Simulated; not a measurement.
# Cr3Sb3Ce3, PBE: a self-consistent calculation at fixed positions

Program: an electronic-structure code (development build), plane waves with its own PAW datasets. The cell is a known structure type with other elements put in, then strained and with its atoms displaced. It was generated, and needn't be a real material.

## Input

Lengths are in Å, energies in eV and positions fractional. Keys for the starting density, mixing and convergence are left out.

```yaml
crystal:
  lattice:
    - [7.850309, 0.030881, 0.005405]
    - [-3.898411, 6.947921, 0.035066]
    - [0.002732, 0.022045, 4.02472]
  atoms:
    - { symbol: Cr, position: [0.994497, 0.00827, 0.490703] }
    - { symbol: Sb, position: [0.260335, 0.013511, 0.988238] }
    - { symbol: Sb, position: [0.750398, 0.732477, 0.010556] }
    - { symbol: Sb, position: [0.993815, 0.228486, 0.991555] }
    - { symbol: Cr, position: [0.33752, 0.674451, 0.986631] }
    - { symbol: Cr, position: [0.680727, 0.334959, 0.993052] }
    - { symbol: Ce, position: [0.582812, 0.998718, 0.497319] }
    - { symbol: Ce, position: [0.428366, 0.401929, 0.478979] }
    - { symbol: Ce, position: [0.982248, 0.583641, 0.49828] }
kpoints:
  mp_grid: { grid: [3, 3, 5], shift: [0.0, 0.0, 0.5] }
magnetization:
  spin_polarized: false
scf:
  occupations: { method: fermi_dirac }
  lower_state_search: "off"
hamiltonian:
  pseudopotentials: { kind: paw }
  xc: pbe
basis:
  ecutwfc: 420
```

## Result

- Free energy: -49313.1740 eV per cell, -5479.2416 eV per atom (its zero depends on the PAW datasets)
- Energy extrapolated to zero smearing: -49312.7618 eV per cell
- Valence electrons: 123
- k-points at the start of the run: 23
- Spin: not polarised

Electrons near each atom are the smooth valence density's integral over a sphere (radii in Å: Cr 1.40, Sb 1.40, Ce 1.40). The spheres may overlap, only waves up to 11 Å⁻¹ are summed, and the values aren't ionic charges.

| Atom | Electrons |
|---|---|
| Cr 1 | 13.26 |
| Sb 2 | 13.14 |
| Sb 3 | 13.16 |
| Sb 4 | 13.17 |
| Cr 5 | 13.01 |
| Cr 6 | 13.20 |
| Ce 7 | 9.35 |
| Ce 8 | 9.34 |
| Ce 9 | 9.35 |

Long-wave Fourier components of the smooth valence density, as its integral over the cell times exp(-iG·r), in electrons:

| h k l | d, Å | Re | Im |
|---|---|---|---|
| 0 1 0 | 6.963 | 7.36 | -2.08 |
| 1 0 0 | 6.861 | 5.59 | 3.41 |
| 1 -1 0 | 6.816 | 6.95 | -2.56 |
| 0 0 1 | 4.024 | 23.2 | 0.33 |
| 1 1 0 | 4.009 | 13.7 | -12.8 |
| 1 -2 0 | 3.982 | 13.2 | -2.89 |
| 2 -1 0 | 3.925 | 15.8 | 9.27 |
| 0 1 1 | 3.501 | -5.79 | 0.58 |
| 0 2 0 | 3.481 | 0.20 | -6.39 |
| 1 0 1 | 3.481 | -4.84 | -0.41 |
| 1 -1 -1 | 3.472 | -6.15 | 2.18 |
| 0 1 -1 | 3.468 | -6.64 | 0.12 |
| 1 0 -1 | 3.462 | -7.74 | -0.28 |
| 1 -1 1 | 3.459 | -6.74 | -2.84 |

This state isn't known to be the ground state.
